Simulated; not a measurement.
# NbTe, PBE: a self-consistent calculation at fixed positions

Program: an electronic-structure code (development build), plane waves with its own PAW datasets. The cell is a known structure type with other elements put in, at an estimated volume. It was generated, and needn't be a real material.

## Input

Lengths are in Å, energies in eV and positions fractional. Keys for the starting density, mixing and convergence are left out.

```yaml
crystal:
  lattice:
    - [0.0, 2.964504, 2.964504]
    - [2.964504, 0.0, 2.964504]
    - [2.964504, 2.964504, 0.0]
  atoms:
    - { symbol: Nb, position: [0.0, 0.0, 0.0] }
    - { symbol: Te, position: [0.25, 0.25, 0.25] }
kpoints:
  mp_grid: { grid: [5, 5, 5], shift: [0.0, 0.0, 0.0] }
magnetization:
  spin_polarized: false
scf:
  occupations: { method: fermi_dirac }
  lower_state_search: "off"
hamiltonian:
  pseudopotentials: { kind: paw }
  xc: pbe
basis:
  ecutwfc: 420
```

## Result

- Free energy: -11530.5713 eV per cell, -5765.2857 eV per atom (its zero depends on the PAW datasets)
- Energy extrapolated to zero smearing: -11530.5174 eV per cell
- Valence electrons: 29
- k-points at the start of the run: 10
- Spin: not polarised

Electrons near each atom are the smooth valence density's integral over a sphere (radii in Å: Nb 1.40, Te 1.40). The spheres may overlap, only waves up to 11 Å⁻¹ are summed, and the values aren't ionic charges.

| Atom | Electrons |
|---|---|
| Nb 1 | 11.61 |
| Te 2 | 14.57 |

Long-wave Fourier components of the smooth valence density, as its integral over the cell times exp(-iG·r), in electrons:

| h k l | d, Å | Re | Im |
|---|---|---|---|
| 0 0 1 | 3.423 | 7.76 | -10.4 |
| 0 1 0 | 3.423 | 7.76 | -10.4 |
| 1 0 0 | 3.423 | 7.76 | -10.4 |
| 1 1 1 | 3.423 | 7.76 | 10.4 |
| 0 1 1 | 2.965 | -2.57 | 0.00 |
| 1 0 1 | 2.965 | -2.57 | 0.00 |
| 1 1 0 | 2.965 | -2.57 | 0.00 |
| 0 1 -1 | 2.096 | 10.5 | 0.00 |
| 1 0 -1 | 2.096 | 10.5 | 0.00 |
| 1 1 2 | 2.096 | 10.5 | 0.00 |
| 1 2 1 | 2.096 | 10.5 | 0.00 |
| 1 -1 0 | 2.096 | 10.5 | 0.00 |
| 2 1 1 | 2.096 | 10.5 | 0.00 |
| 0 1 2 | 1.788 | 2.93 | 5.02 |

This state isn't known to be the ground state.
